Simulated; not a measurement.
# Cs2Co2Cl6, r2SCAN +U: a self-consistent calculation at fixed positions

Program: an electronic-structure code (development build), plane waves with its own PAW datasets. The cell is a slab in vacuum. It was generated, and needn't be a real material.

## Input

Lengths are in Å, energies in eV and positions fractional. Keys for the starting density, mixing and convergence are left out.

```yaml
crystal:
  lattice:
    - [7.047928, 0.0, 0.0]
    - [-0.003151, 5.908306, 0.0]
    - [0.0, 0.0, 18.139981]
  atoms:
    - { symbol: Cs, position: [0.397752, 0.761365, 0.200866] }
    - { symbol: Cs, position: [0.855132, 0.233226, 0.316115] }
    - { symbol: Co, position: [0.868323, 0.991954, 0.074776], spin: 3.0 }
    - { symbol: Co, position: [0.871704, 0.497774, 0.067483], spin: -3.0 }
    - { symbol: Cl, position: [0.641688, 0.237692, 0.123394] }
    - { symbol: Cl, position: [0.891605, 0.7205, 0.191599] }
    - { symbol: Cl, position: [0.131167, 0.234353, 0.145155] }
    - { symbol: Cl, position: [0.097345, 0.750825, 0.023909] }
    - { symbol: Cl, position: [0.414746, 0.239913, 0.303885] }
    - { symbol: Cl, position: [0.66587, 0.765138, 0.018954] }
kpoints:
  mp_grid: { grid: [3, 3, 1], shift: [0.5, 0.5, 0.0] }
magnetization:
  spin_polarized: true
scf:
  occupations: { method: fermi_dirac }
hamiltonian:
  pseudopotentials: { kind: paw }
  xc: r2scan
  hubbard:
    projectors: all-electron-ortho-atomic
    sites: [{ species: Co, l: d, u_eff: 2.16 }]
basis:
  ecutwfc: 500
```

## Result

- Free energy: -28148.2953 eV per cell, -2814.8295 eV per atom (its zero depends on the PAW datasets)
- Energy extrapolated to zero smearing: -28148.2952 eV per cell
- Valence electrons: 94
- k-points at the start of the run: 5
- Spin: collinear
- Total spin moment of the cell: about 0.0 μB

Electrons near each atom are the smooth valence density's integral over a sphere (radii in Å: Cs 1.40, Co 1.39, Cl 1.28). The spheres may overlap, only waves up to 11 Å⁻¹ are summed, and the values aren't ionic charges. The spin moments are the program's own, from other spheres that don't overlap.

| Atom | Electrons | Spin moment, μB |
|---|---|---|
| Cs 1 | 6.68 | 0.00 |
| Cs 2 | 6.68 | 0.00 |
| Co 3 | 16.17 | 2.56 |
| Co 4 | 15.98 | -2.62 |
| Cl 5 | 6.25 | 0.01 |
| Cl 6 | 6.23 | -0.01 |
| Cl 7 | 6.17 | 0.01 |
| Cl 8 | 6.28 | 0.00 |
| Cl 9 | 6.22 | 0.00 |
| Cl 10 | 6.32 | 0.01 |

Long-wave Fourier components of the smooth valence density, as its integral over the cell times exp(-iG·r), in electrons:

| h k l | d, Å | Re | Im |
|---|---|---|---|
| 0 0 1 | 18.140 | 52.4 | -55.8 |
| 0 0 2 | 9.070 | 9.59 | -40.6 |
| 1 0 0 | 7.048 | 21.7 | 26.7 |
| 1 0 1 | 6.569 | 32.3 | 13.8 |
| 1 0 -1 | 6.569 | 9.95 | 30.0 |
| 0 0 3 | 6.047 | 9.04 | -29.2 |
| 0 1 0 | 5.908 | 2.08 | 0.35 |
| 0 1 1 | 5.618 | -6.65 | 11.1 |
| 0 1 -1 | 5.618 | 7.29 | 14.7 |
| 1 0 2 | 5.565 | 32.0 | -1.83 |
| 1 0 -2 | 5.565 | -0.78 | 33.6 |
| 0 1 2 | 4.951 | 6.43 | 11.0 |
| 0 1 -2 | 4.951 | -8.20 | 12.6 |
| 1 0 3 | 4.589 | 26.3 | -13.0 |

This state isn't known to be the ground state.
